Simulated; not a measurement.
# Mn2FeCr, PBE: a self-consistent calculation at fixed positions

Program: an electronic-structure code (development build), plane waves with its own PAW datasets. The cell is a known structure type with other elements put in, at an estimated volume, with no exact symmetry. It was generated, and needn't be a real material.

## Input

Lengths are in Å, energies in eV and positions fractional. Keys for the starting density, mixing and convergence are left out.

```yaml
crystal:
  lattice:
    - [-0.12617699, 2.92675199, 2.89278617]
    - [2.99133208, 0.02888228, 2.96926489]
    - [2.97429489, 2.95211433, 0.05601755]
  atoms:
    - { symbol: Mn, position: [0.986809691, 0.99556755, 0.003770052], spin: 3.94, spin_axis: [0.55131, 0.53222, 0.6425] }
    - { symbol: Fe, position: [0.236664522, 0.248389475, 0.256389459], spin: 3.5, spin_axis: [0.02063, 0.94662, 0.32169] }
    - { symbol: Mn, position: [0.504999153, 0.509974433, 0.504274357], spin: 3.94, spin_axis: [0.64383, 0.15694, 0.7489] }
    - { symbol: Cr, position: [0.727245966, 0.731778175, 0.765093], spin: 2.62, spin_axis: [0.04441, -0.65491, -0.7544] }
kpoints:
  mp_grid: { grid: [5, 5, 5], shift: [0.5, 0.5, 0.0] }
magnetization:
  noncollinear: true
  spin_orbit: false
scf:
  occupations: { method: fermi_dirac }
hamiltonian:
  pseudopotentials: { kind: paw }
  xc: pbe
basis:
  ecutwfc: 420
```

## Result

The moments were held by a constraint that the input above leaves out: spin_locking {"lock_directions": true}.

- Free energy: -15655.1851 eV per cell, -3913.7963 eV per atom (its zero depends on the PAW datasets)
- Energy extrapolated to zero smearing: -15655.1054 eV per cell
- Valence electrons: 60
- k-points at the start of the run: 125
- Spin: spinor wavefunctions
- Total spin moment of the cell: about (3.1, 1.9, 2.4) μB

Electrons near each atom are the smooth valence density's integral over a sphere (radii in Å: Mn 1.40, Fe 1.40, Cr 1.40). The spheres may overlap, only waves up to 11 Å⁻¹ are summed, and the values aren't ionic charges. The spin moments are the program's own, under a smooth weight round each atom that overlaps its neighbours', so an atom can show some of a neighbour's spin and they needn't add up to the total.

| Atom | Electrons | Spin moment (x, y, z), μB |
|---|---|---|
| Mn 1 | 14.66 | 1.33, 1.27, 1.52 |
| Fe 2 | 15.83 | 0.06, 1.46, 0.52 |
| Mn 3 | 14.68 | 1.49, 0.34, 1.71 |
| Cr 4 | 13.54 | 0.10, -1.18, -1.34 |

Long-wave Fourier components of the smooth valence density, as its integral over the cell times exp(-iG·r), in electrons:

| h k l | d, Å | Re | Im |
|---|---|---|---|
| 0 1 0 | 3.438 | -1.03 | -1.15 |
| 1 0 0 | 3.425 | -0.46 | -0.88 |
| 1 1 1 | 3.397 | 1.03 | 4.56 |
| 0 0 1 | 3.396 | 0.47 | -2.11 |
| 0 1 1 | 3.046 | -0.06 | -0.74 |
| 1 0 1 | 2.925 | -0.04 | -0.94 |
| 1 1 0 | 2.904 | 0.23 | -3.25 |
| 1 -1 0 | 2.127 | 31.6 | 1.53 |
| 1 2 1 | 2.105 | 30.9 | 1.92 |
| 1 0 -1 | 2.099 | 31.0 | 3.50 |
| 1 1 2 | 2.094 | 31.0 | -0.07 |
| 0 1 -1 | 2.063 | 30.6 | 1.96 |
| 2 1 1 | 2.058 | 30.1 | 3.34 |
| 0 2 1 | 1.832 | 1.02 | 3.01 |
